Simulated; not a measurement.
# B, PBE: a self-consistent calculation at fixed positions

Program: an electronic-structure code (development build), plane waves with its own PAW datasets. The system is an isolated atom, molecule or cluster in a periodic box.

## Input

Lengths are in Å, energies in eV and positions fractional. Keys for the starting density, mixing and convergence are left out.

```yaml
crystal:
  lattice:
    - [9.095774, 0.0, 0.0]
    - [0.0, 11.049848, 0.0]
    - [0.0, 0.0, 8.450393]
  atoms:
    - { symbol: B, position: [0.066264, 0.9532, 0.537786] }
kpoints:
  mp_grid: { grid: [1, 1, 1], shift: [0.0, 0.0, 0.0] }
magnetization:
  spin_polarized: false
scf:
  occupations: { method: gaussian, width: 0.0378 }
  lower_state_search: "off"
hamiltonian:
  pseudopotentials: { kind: paw }
  xc: pbe
basis:
  ecutwfc: 420
```

## Result

- Free energy: -149.2508 eV per cell, -149.2508 eV per atom (its zero depends on the PAW datasets)
- Energy extrapolated to zero smearing: -149.2308 eV per cell
- Valence electrons: 3
- k-points at the start of the run: 1
- Spin: not polarised

Electrons near each atom are the smooth valence density's integral over a sphere (radii in Å: B 1.15). The spheres may overlap, only waves up to 11 Å⁻¹ are summed, and the values aren't ionic charges.

| Atom | Electrons |
|---|---|
| B 1 | 1.88 |

Long-wave Fourier components of the smooth valence density, as its integral over the cell times exp(-iG·r), in electrons:

| h k l | d, Å | Re | Im |
|---|---|---|---|
| 0 1 0 | 11.050 | 2.65 | 0.80 |
| 1 0 0 | 9.096 | 2.44 | -1.08 |
| 0 0 1 | 8.450 | -2.55 | 0.62 |
| 1 1 0 | 7.023 | 2.45 | -0.30 |
| 1 -1 0 | 7.023 | 1.87 | -1.61 |
| 0 1 1 | 6.713 | -2.43 | -0.14 |
| 0 1 -1 | 6.713 | -2.10 | -1.23 |
| 1 0 1 | 6.191 | -1.87 | 1.43 |
| 1 0 -1 | 6.191 | -2.31 | 0.42 |
| 0 2 0 | 5.525 | 1.83 | 1.22 |
| 1 1 1 | 5.401 | -2.04 | 0.77 |
| 1 1 -1 | 5.401 | -2.17 | -0.25 |
| 1 -1 1 | 5.401 | -1.27 | 1.77 |
| 1 -1 -1 | 5.401 | -1.94 | 0.99 |

This state isn't known to be the ground state.
